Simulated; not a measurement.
# Sb4V2O10, a composed functional: a self-consistent calculation at fixed positions

Program: an electronic-structure code (development build), plane waves with its own PAW datasets. The cell is strained, with displaced atoms. It was generated, and needn't be a real material.

## Input

Lengths are in Å, energies in eV and positions fractional. Keys for the starting density, mixing and convergence are left out.

```yaml
crystal:
  lattice:
    - [8.97329478, 2.51287178, -0.14526492]
    - [8.90786749, -2.26728052, -0.0605233]
    - [0.55340467, 0.10360134, -5.65010168]
  atoms:
    - { symbol: Sb, position: [0.89659022, 0.43284065, 0.82988436] }
    - { symbol: Sb, position: [0.55422068, 0.10855884, 0.6404059] }
    - { symbol: Sb, position: [0.07806257, 0.60744122, 0.17083593] }
    - { symbol: Sb, position: [0.44542289, 0.86938769, 0.33566243] }
    - { symbol: V, position: [0.38449176, 0.60592933, 0.74434199], spin: 2.0 }
    - { symbol: V, position: [0.62814051, 0.3620761, 0.27182698], spin: 2.0 }
    - { symbol: O, position: [0.0253311, 0.97536023, 0.73586672] }
    - { symbol: O, position: [0.9775604, 0.03404334, 0.24041967] }
    - { symbol: O, position: [0.509219, 0.64261615, 0.98764954] }
    - { symbol: O, position: [0.3984072, 0.44904815, 0.51313734] }
    - { symbol: O, position: [0.45180381, 0.40879603, 0.0301247] }
    - { symbol: O, position: [0.59217371, 0.55316886, 0.47221407] }
    - { symbol: O, position: [0.61182926, 0.79273264, 0.64044345] }
    - { symbol: O, position: [0.18208615, 0.40607877, 0.85679766] }
    - { symbol: O, position: [0.39400691, 0.18304217, 0.35137133] }
    - { symbol: O, position: [0.79067437, 0.63059474, 0.14668812] }
kpoints:
  mp_grid: { grid: [4, 4, 3], shift: [0.5, 0.0, 0.5] }
magnetization:
  spin_polarized: true
scf:
  occupations: { method: cold, width: 0.0214 }
hamiltonian:
  pseudopotentials: { kind: paw }
  xc: { exchange: pbe, correlation: none }
basis:
  ecutwfc: 420
```

## Result

- Free energy: -37007.6726 eV per cell, -2312.9795 eV per atom (its zero depends on the PAW datasets)
- Energy extrapolated to zero smearing: -37007.6726 eV per cell
- Valence electrons: 146
- k-points at the start of the run: 24
- Spin: collinear
- Total spin moment of the cell: about 0.0 μB

Electrons near each atom are the smooth valence density's integral over a sphere (radii in Å: Sb 1.40, V 1.40, O 0.95). The spheres may overlap, only waves up to 11 Å⁻¹ are summed, and the values aren't ionic charges. The spin moments are the program's own, from other spheres that don't overlap.

| Atom | Electrons | Spin moment, μB |
|---|---|---|
| Sb 1 | 13.03 | 0.00 |
| Sb 2 | 13.21 | 0.00 |
| Sb 3 | 12.84 | 0.00 |
| Sb 4 | 13.37 | 0.00 |
| V 5 | 12.97 | 0.75 |
| V 6 | 13.54 | -0.64 |
| O 7 | 5.55 | -0.14 |
| O 8 | 5.66 | 0.09 |
| O 9 | 5.59 | 0.00 |
| O 10 | 5.78 | 0.00 |
| O 11 | 5.70 | 0.00 |
| O 12 | 5.79 | 0.00 |
| O 13 | 5.74 | 0.00 |
| O 14 | 5.66 | 0.00 |
| O 15 | 5.67 | 0.00 |
| O 16 | 5.72 | 0.00 |

Long-wave Fourier components of the smooth valence density, as its integral over the cell times exp(-iG·r), in electrons:

| h k l | d, Å | Re | Im |
|---|---|---|---|
| 1 1 0 | 8.886 | 5.18 | 0.22 |
| 0 0 1 | 5.641 | -4.40 | -2.38 |
| 1 1 1 | 5.014 | 0.76 | -2.30 |
| 1 0 0 | 4.641 | -30.5 | 0.84 |
| 0 1 0 | 4.586 | -29.0 | 4.32 |
| 1 1 -1 | 4.545 | -1.63 | 0.93 |
| 2 2 0 | 4.443 | 8.42 | 1.44 |
| 2 1 0 | 3.762 | 8.24 | -0.46 |
| 1 0 1 | 3.697 | 27.3 | -0.12 |
| 2 2 1 | 3.690 | -1.80 | 4.29 |
| 1 2 0 | 3.676 | 9.14 | -3.05 |
| 0 1 -1 | 3.567 | -22.7 | 5.57 |
| 0 1 1 | 3.549 | -17.0 | 0.68 |
| 1 0 -1 | 3.480 | 22.1 | -2.50 |

This state isn't known to be the ground state.
